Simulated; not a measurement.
# Ge4Se4, BLYP: a self-consistent calculation at fixed positions

Program: an electronic-structure code (development build), plane waves with its own PAW datasets. The cell is strained, with displaced atoms. It was generated, and needn't be a real material.

## Input

Lengths are in Å, energies in eV and positions fractional. Keys for the starting density, mixing and convergence are left out.

```yaml
crystal:
  lattice:
    - [4.401748, -0.001301, 0.001718]
    - [-0.001135, 3.842975, -0.001904]
    - [0.004233, -0.005379, 10.848067]
  atoms:
    - { symbol: Ge, position: [0.105158, 0.258617, 0.872915] }
    - { symbol: Ge, position: [0.373623, 0.243117, 0.383261] }
    - { symbol: Ge, position: [0.593293, 0.743518, 0.623578] }
    - { symbol: Ge, position: [0.904565, 0.759806, 0.119275] }
    - { symbol: Se, position: [0.509196, 0.26778, 0.140705] }
    - { symbol: Se, position: [0.015101, 0.241415, 0.642314] }
    - { symbol: Se, position: [0.992826, 0.773808, 0.356646] }
    - { symbol: Se, position: [0.494812, 0.742876, 0.851826] }
kpoints:
  mp_grid: { grid: [4, 5, 2], shift: [0.0, 0.0, 0.5] }
magnetization:
  spin_polarized: false
scf:
  occupations: { method: fermi_dirac }
  lower_state_search: "off"
hamiltonian:
  pseudopotentials: { kind: paw }
  xc: blyp
basis:
  ecutwfc: 420
```

## Result

- Free energy: -39142.8123 eV per cell, -4892.8515 eV per atom (its zero depends on the PAW datasets)
- Energy extrapolated to zero smearing: -39142.8117 eV per cell
- Valence electrons: 120
- k-points at the start of the run: 20
- Spin: not polarised

Electrons near each atom are the smooth valence density's integral over a sphere (radii in Å: Ge 1.40, Se 1.40). The spheres may overlap, only waves up to 11 Å⁻¹ are summed, and the values aren't ionic charges.

| Atom | Electrons |
|---|---|
| Ge 1 | 12.69 |
| Ge 2 | 12.67 |
| Ge 3 | 12.64 |
| Ge 4 | 12.66 |
| Se 5 | 15.04 |
| Se 6 | 15.08 |
| Se 7 | 15.08 |
| Se 8 | 15.10 |

Long-wave Fourier components of the smooth valence density, as its integral over the cell times exp(-iG·r), in electrons:

| h k l | d, Å | Re | Im |
|---|---|---|---|
| 0 0 1 | 10.848 | -0.60 | 1.26 |
| 0 0 2 | 5.424 | -10.9 | -0.40 |
| 1 0 0 | 4.402 | 0.88 | -2.70 |
| 1 0 1 | 4.080 | -4.53 | 0.27 |
| 1 0 -1 | 4.078 | -8.22 | 3.61 |
| 0 1 0 | 3.843 | 0.69 | -0.07 |
| 0 1 -1 | 3.623 | -2.73 | 2.13 |
| 0 1 1 | 3.621 | -2.58 | -1.37 |
| 0 0 3 | 3.616 | -1.14 | -3.27 |
| 1 0 2 | 3.419 | 24.4 | 1.32 |
| 1 0 -2 | 3.417 | -24.5 | -1.27 |
| 0 1 -2 | 3.137 | 4.08 | -2.50 |
| 0 1 2 | 3.134 | -4.14 | 0.43 |
| 1 -1 0 | 2.896 | 27.4 | 1.14 |

This state isn't known to be the ground state.
